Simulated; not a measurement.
# F6RuZn, PBE: a self-consistent calculation at fixed positions

Program: an electronic-structure code (development build), plane waves with its own PAW datasets. The cell is a known structure type with other elements put in, then strained and with its atoms displaced. It was generated, and needn't be a real material.

## Input

Lengths are in Å, energies in eV and positions fractional. Keys for the starting density, mixing and convergence are left out.

```yaml
crystal:
  lattice:
    - [2.423888, 4.15871, -0.100562]
    - [-2.497306, 4.201098, -0.035979]
    - [-0.035065, -2.859277, 4.50762]
  atoms:
    - { symbol: F, position: [0.251481, 0.616697, 0.780123] }
    - { symbol: F, position: [0.920668, 0.223784, 0.77699] }
    - { symbol: F, position: [0.635772, 0.909117, 0.760627] }
    - { symbol: F, position: [0.742648, 0.382473, 0.215904] }
    - { symbol: F, position: [0.105223, 0.743096, 0.212356] }
    - { symbol: F, position: [0.370345, 0.082383, 0.217182] }
    - { symbol: Ru, position: [0.010019, 0.995267, 0.994791] }
    - { symbol: Zn, position: [0.466659, 0.531087, 0.495322] }
kpoints:
  mp_grid: { grid: [5, 5, 4], shift: [0.5, 0.0, 0.5] }
magnetization:
  spin_polarized: false
scf:
  occupations: { method: fermi_dirac }
  lower_state_search: "off"
hamiltonian:
  pseudopotentials: { kind: paw }
  xc: pbe
basis:
  ecutwfc: 420
```

## Result

- Free energy: -14043.6667 eV per cell, -1755.4583 eV per atom (its zero depends on the PAW datasets)
- Energy extrapolated to zero smearing: -14043.5134 eV per cell
- Valence electrons: 70
- k-points at the start of the run: 50
- Spin: not polarised

Electrons near each atom are the smooth valence density's integral over a sphere (radii in Å: F 0.96, Ru 1.40, Zn 1.40). The spheres may overlap, only waves up to 11 Å⁻¹ are summed, and the values aren't ionic charges.

| Atom | Electrons |
|---|---|
| F 1 | 6.80 |
| F 2 | 6.84 |
| F 3 | 6.86 |
| F 4 | 6.75 |
| F 5 | 6.83 |
| F 6 | 6.90 |
| Ru 7 | 17.74 |
| Zn 8 | 11.51 |

Long-wave Fourier components of the smooth valence density, as its integral over the cell times exp(-iG·r), in electrons:

| h k l | d, Å | Re | Im |
|---|---|---|---|
| 0 0 1 | 4.459 | 9.16 | 0.32 |
| 0 1 0 | 4.078 | 4.39 | 2.51 |
| 1 1 -1 | 4.026 | 6.19 | -0.52 |
| 1 0 0 | 3.968 | 3.91 | -3.31 |
| 1 0 -1 | 3.626 | 23.8 | -1.09 |
| 0 1 -1 | 3.590 | 21.6 | -3.26 |
| 1 1 0 | 3.492 | 23.4 | 0.01 |
| 1 1 -2 | 2.654 | 13.9 | -2.12 |
| 0 1 1 | 2.642 | 13.8 | 0.09 |
| 1 0 1 | 2.569 | 13.5 | 1.62 |
| 1 -1 0 | 2.460 | 1.87 | 3.11 |
| 1 2 -1 | 2.443 | 1.32 | -2.45 |
| 2 1 -1 | 2.405 | 0.31 | 1.09 |
| 1 0 -2 | 2.299 | -0.76 | -2.45 |

This state isn't known to be the ground state.
